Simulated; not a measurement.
# Cu2S2Fe2O2, PBEsol: a self-consistent calculation at fixed positions

Program: an electronic-structure code (development build), plane waves with its own PAW datasets. The cell matches entry 7129253 of the Crystallography Open Database, at 1.046 times its volume per atom.

## Input

Lengths are in Å, energies in eV and positions fractional. Keys for the starting density, mixing and convergence are left out.

```yaml
crystal:
  lattice:
    - [3.879425, 0.0, 0.0]
    - [0.0, 3.879425, 0.0]
    - [0.0, 0.0, 8.77512]
  atoms:
    - { symbol: Cu, position: [0.75, 0.25, 0.5] }
    - { symbol: Cu, position: [0.25, 0.75, 0.5] }
    - { symbol: S, position: [0.25, 0.25, 0.3442] }
    - { symbol: S, position: [0.75, 0.75, 0.6558] }
    - { symbol: Fe, position: [0.25, 0.75, 0.0] }
    - { symbol: Fe, position: [0.75, 0.25, 0.0] }
    - { symbol: O, position: [0.25, 0.25, 0.9256] }
    - { symbol: O, position: [0.75, 0.75, 0.0744] }
kpoints:
  mp_grid: { grid: [5, 5, 2], shift: [0.5, 0.5, 0.5] }
magnetization:
  spin_polarized: true
  magnetic_field: -16.86
scf:
  occupations: { method: fermi_dirac }
hamiltonian:
  pseudopotentials: { kind: paw }
  xc: pbesol
basis:
  ecutwfc: 420
```

## Result

- Free energy: -24964.4510 eV per cell, -3120.5564 eV per atom (its zero depends on the PAW datasets)
- Energy extrapolated to zero smearing: -24964.3475 eV per cell
- Valence electrons: 94
- k-points at the start of the run: 6
- Spin: collinear
- Total spin moment of the cell: about -8.5 μB

Electrons near each atom are the smooth valence density's integral over a sphere (radii in Å: Cu 1.40, S 1.32, Fe 1.40, O 0.95). The spheres may overlap, only waves up to 11 Å⁻¹ are summed, and the values aren't ionic charges. The spin moments are the program's own, from other spheres that don't overlap.

| Atom | Electrons | Spin moment, μB |
|---|---|---|
| Cu 1 | 18.62 | -0.04 |
| Cu 2 | 18.62 | -0.04 |
| S 3 | 5.26 | -0.05 |
| S 4 | 5.26 | -0.05 |
| Fe 5 | 15.46 | -3.41 |
| Fe 6 | 15.46 | -3.41 |
| O 7 | 5.63 | -0.38 |
| O 8 | 5.63 | -0.38 |

Long-wave Fourier components of the smooth valence density, as its integral over the cell times exp(-iG·r), in electrons:

| h k l | d, Å | Re | Im |
|---|---|---|---|
| 0 0 1 | 8.775 | -1.97 | 0.00 |
| 0 0 2 | 4.388 | 62.6 | 0.00 |
| 0 1 1 | 3.548 | -1.02 | 0.00 |
| 0 1 -1 | 3.548 | 1.02 | 0.00 |
| 1 0 1 | 3.548 | -1.02 | 0.00 |
| 1 0 -1 | 3.548 | 1.02 | 0.00 |
| 0 0 3 | 2.925 | -0.08 | 0.00 |
| 0 1 2 | 2.906 | 11.5 | 0.00 |
| 0 1 -2 | 2.906 | -11.5 | 0.00 |
| 1 0 2 | 2.906 | 11.5 | 0.00 |
| 1 0 -2 | 2.906 | -11.5 | 0.00 |
| 1 1 0 | 2.743 | 36.4 | 0.00 |
| 1 -1 0 | 2.743 | -36.4 | 0.00 |
| 1 1 1 | 2.618 | -11.4 | 0.00 |

This state isn't known to be the ground state.
